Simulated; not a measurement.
# Tm8S12, r2SCAN: a self-consistent calculation at fixed positions

Program: an electronic-structure code (development build), plane waves with its own PAW datasets. The cell is strained, with displaced atoms. It was generated, and needn't be a real material.

## Input

Lengths are in Å, energies in eV and positions fractional. Keys for the starting density, mixing and convergence are left out.

```yaml
crystal:
  lattice:
    - [7.004169, -4.021461, 5.965818]
    - [-3.46416, 2.074413, 5.964532]
    - [-3.301766, -5.770807, -0.055015]
  atoms:
    - { symbol: Tm, position: [0.353276, 0.691781, 0.985643], spin: 2.0 }
    - { symbol: Tm, position: [0.855044, 0.235149, 0.515061], spin: 2.0 }
    - { symbol: Tm, position: [0.15357, 0.291901, 0.00055], spin: -2.0 }
    - { symbol: Tm, position: [0.646317, 0.799763, 0.493217], spin: -2.0 }
    - { symbol: Tm, position: [0.156056, 0.794141, 0.497646], spin: -2.0 }
    - { symbol: Tm, position: [0.651031, 0.30797, 0.002073], spin: -2.0 }
    - { symbol: Tm, position: [0.36356, 0.204297, 0.499339], spin: 2.0 }
    - { symbol: Tm, position: [0.853802, 0.689417, 0.008796], spin: 2.0 }
    - { symbol: S, position: [0.390458, 0.343592, 0.86771] }
    - { symbol: S, position: [0.898444, 0.823852, 0.339505] }
    - { symbol: S, position: [0.119023, 0.6495, 0.864928] }
    - { symbol: S, position: [0.586786, 0.172724, 0.326575] }
    - { symbol: S, position: [0.255938, 0.531193, 0.327514] }
    - { symbol: S, position: [0.757989, 0.038873, 0.809305] }
    - { symbol: S, position: [0.124925, 0.147639, 0.63962] }
    - { symbol: S, position: [0.587555, 0.667812, 0.146999] }
    - { symbol: S, position: [0.420001, 0.849855, 0.640775] }
    - { symbol: S, position: [0.897387, 0.325755, 0.139625] }
    - { symbol: S, position: [0.24517, 0.003254, 0.21107] }
    - { symbol: S, position: [0.762676, 0.520699, 0.699743] }
kpoints:
  mp_grid: { grid: [2, 3, 3], shift: [0.0, 0.0, 0.5] }
magnetization:
  spin_polarized: true
scf:
  occupations: { method: cold, width: 0.0573 }
hamiltonian:
  pseudopotentials: { kind: paw }
  xc: r2scan
basis:
  ecutwfc: 500
```

## Result

- Free energy: -114294.5739 eV per cell, -5714.7287 eV per atom (its zero depends on the PAW datasets)
- Energy extrapolated to zero smearing: -114294.5739 eV per cell
- Valence electrons: 256
- k-points at the start of the run: 10
- Spin: collinear

Electrons near each atom are the smooth valence density's integral over a sphere (radii in Å: Tm 1.40, S 1.32). The spheres may overlap, only waves up to 11 Å⁻¹ are summed, and the values aren't ionic charges. The spin moments are the program's own, from other spheres that don't overlap.

| Atom | Electrons | Spin moment, μB |
|---|---|---|
| Tm 1 | 20.79 | 1.87 |
| Tm 2 | 20.67 | 1.83 |
| Tm 3 | 20.73 | -1.86 |
| Tm 4 | 20.75 | -1.86 |
| Tm 5 | 20.84 | -1.86 |
| Tm 6 | 20.84 | -1.87 |
| Tm 7 | 20.77 | 1.86 |
| Tm 8 | 20.75 | 1.84 |
| S 9 | 5.52 | 0.00 |
| S 10 | 5.45 | 0.01 |
| S 11 | 5.49 | 0.01 |
| S 12 | 5.51 | 0.00 |
| S 13 | 5.50 | -0.02 |
| S 14 | 5.44 | 0.01 |
| S 15 | 5.47 | -0.01 |
| S 16 | 5.49 | 0.01 |
| S 17 | 5.49 | -0.01 |
| S 18 | 5.47 | 0.00 |
| S 19 | 5.47 | 0.00 |
| S 20 | 5.55 | 0.01 |

Long-wave Fourier components of the smooth valence density, as the integral over the cell of the density times exp(-iG·r), in electrons:

| h k l | d, Å | Re | Im |
|---|---|---|---|
| 1 0 0 | 10.032 | -3.33 | -1.86 |
| 0 1 0 | 7.196 | -8.08 | -1.43 |
| 0 0 1 | 6.648 | 0.74 | -0.26 |
| 1 1 0 | 5.964 | -0.25 | -5.01 |
| 1 -1 0 | 5.736 | -4.69 | -3.53 |
| 1 0 -1 | 5.549 | 0.51 | 0.97 |
| 1 0 1 | 5.534 | 3.32 | 1.93 |
| 2 0 0 | 5.016 | -51.2 | 3.25 |
| 0 1 -1 | 4.927 | -52.7 | -0.93 |
| 0 1 1 | 4.840 | -46.5 | -2.65 |
| 1 1 -1 | 4.476 | 1.06 | -0.62 |
| 1 1 1 | 4.403 | 5.40 | 5.37 |
| 1 -1 1 | 4.370 | 1.06 | -1.18 |
| 1 -1 -1 | 4.316 | 9.93 | 4.71 |

This state isn't known to be the ground state. An open f shell has many self-consistent states, and a run often ends in a higher one.
